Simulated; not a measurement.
# F6PdZn, PBE with spin-orbit coupling: a self-consistent calculation at fixed positions

Program: an electronic-structure code (development build), plane waves with its own PAW datasets. The cell matches entry 1537400 of the Crystallography Open Database, at 1.039 times its volume per atom.

## Input

Lengths are in Å, energies in eV and positions fractional. Keys for the starting density, mixing and convergence are left out.

```yaml
crystal:
  lattice:
    - [2.506992, 4.342232, 0.0]
    - [-2.506992, 4.342232, 0.0]
    - [0.0, -2.894821, 4.622316]
  atoms:
    - { symbol: F, position: [0.244, 0.624, 0.775] }
    - { symbol: F, position: [0.907, 0.244, 0.775] }
    - { symbol: F, position: [0.624, 0.907, 0.775] }
    - { symbol: F, position: [0.756, 0.376, 0.225] }
    - { symbol: F, position: [0.093, 0.756, 0.225] }
    - { symbol: F, position: [0.376, 0.093, 0.225] }
    - { symbol: Pd, position: [0.0, 0.0, 0.0] }
    - { symbol: Zn, position: [0.5, 0.5, 0.5] }
kpoints:
  mp_grid: { grid: [4, 4, 4], shift: [0.0, 0.0, 0.5] }
magnetization:
  noncollinear: true
  spin_orbit: true
scf:
  occupations: { method: gaussian, width: 0.2544 }
hamiltonian:
  pseudopotentials: { kind: paw_fr }
  xc: pbe
basis:
  ecutwfc: 420
```

## Result

- Free energy: -15140.5595 eV per cell, -1892.5699 eV per atom (its zero depends on the PAW datasets)
- Energy extrapolated to zero smearing: -15140.5595 eV per cell
- Valence electrons: 72
- k-points at the start of the run: 64 (the crystal's symmetry wasn't imposed)
- Spin: spinor wavefunctions, with every site's spin moment under 0.01 μB

Electrons near each atom are the smooth valence density's integral over a sphere (radii in Å: F 0.96, Pd 1.40, Zn 1.40). The spheres may overlap, only waves up to 11 Å⁻¹ are summed, and the values aren't ionic charges.

| Atom | Electrons |
|---|---|
| F 1 | 6.72 |
| F 2 | 6.72 |
| F 3 | 6.72 |
| F 4 | 6.72 |
| F 5 | 6.72 |
| F 6 | 6.72 |
| Pd 7 | 18.55 |
| Zn 8 | 11.12 |

Long-wave Fourier components of the smooth valence density, as its integral over the cell times exp(-iG·r), in electrons:

| h k l | d, Å | Re | Im |
|---|---|---|---|
| 0 0 1 | 4.622 | 10.5 | 0.00 |
| 0 1 0 | 4.144 | 6.15 | 0.00 |
| 1 0 0 | 4.144 | 6.15 | 0.00 |
| 1 1 -1 | 4.144 | 6.15 | 0.00 |
| 0 1 -1 | 3.680 | 25.2 | 0.00 |
| 1 0 -1 | 3.680 | 25.2 | 0.00 |
| 1 1 0 | 3.680 | 25.2 | 0.00 |
| 0 1 1 | 2.709 | 15.9 | 0.00 |
| 1 0 1 | 2.709 | 15.9 | 0.00 |
| 1 1 -2 | 2.709 | 15.9 | 0.00 |
| 1 -1 0 | 2.507 | 3.16 | 0.00 |
| 1 2 -1 | 2.507 | 3.16 | 0.00 |
| 2 1 -1 | 2.507 | 3.16 | 0.00 |
| 0 1 -2 | 2.337 | 1.03 | 0.00 |

This state isn't known to be the ground state.
